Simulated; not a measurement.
# Te2, a composed functional: a self-consistent calculation at fixed positions

Program: an electronic-structure code (development build), plane waves with its own PAW datasets. The cell is a crystal's, with a point defect. It was generated, and needn't be a real material.

## Input

Lengths are in Å, energies in eV and positions fractional. Keys for the starting density, mixing and convergence are left out.

```yaml
crystal:
  lattice:
    - [3.881549, 0.006477, -0.015537]
    - [-1.935165, 3.364224, 0.031673]
    - [-0.021443, 0.038095, 5.393935]
  atoms:
    - { symbol: Te, position: [0.352295, 0.659456, 0.263384] }
    - { symbol: Te, position: [0.676794, 0.320944, 0.74269] }
kpoints:
  mp_grid: { grid: [5, 5, 4], shift: [0.0, 0.0, 0.0] }
magnetization:
  spin_polarized: false
scf:
  occupations: { method: tetrahedron }
  lower_state_search: "off"
hamiltonian:
  pseudopotentials: { kind: paw }
  xc: { exchange: { slater: 0.69, b88: 0.31 }, correlation: pbesol }
basis:
  ecutwfc: 420
```

## Result

- Free energy: -13699.3000 eV per cell, -6849.6500 eV per atom (its zero depends on the PAW datasets)
- Valence electrons: 32
- k-points at the start of the run: 51
- Spin: not polarised

Electrons near each atom are the smooth valence density's integral over a sphere (radii in Å: Te 1.40). The spheres may overlap, only waves up to 11 Å⁻¹ are summed, and the values aren't ionic charges.

| Atom | Electrons |
|---|---|
| Te 1 | 13.79 |
| Te 2 | 13.79 |

Long-wave Fourier components of the smooth valence density, as its integral over the cell times exp(-iG·r), in electrons:

| h k l | d, Å | Re | Im |
|---|---|---|---|
| 0 0 1 | 5.393 | -1.72 | 0.03 |
| 1 0 0 | 3.368 | -10.6 | 0.97 |
| 0 1 0 | 3.367 | -9.87 | -0.61 |
| 1 -1 0 | 3.358 | -9.84 | 1.52 |
| 0 1 1 | 2.875 | 16.1 | 0.69 |
| 1 -1 -1 | 2.869 | -14.8 | 1.99 |
| 1 0 1 | 2.857 | -14.4 | 1.60 |
| 1 0 -1 | 2.857 | 15.7 | -1.13 |
| 0 1 -1 | 2.838 | -14.8 | -1.20 |
| 1 -1 1 | 2.833 | 15.7 | -2.72 |
| 0 0 2 | 2.697 | -16.7 | 0.64 |
| 0 1 2 | 2.120 | 4.79 | 0.11 |
| 1 -1 -2 | 2.117 | 7.71 | -0.89 |
| 1 0 2 | 2.105 | 8.03 | -1.05 |

This state isn't known to be the ground state.
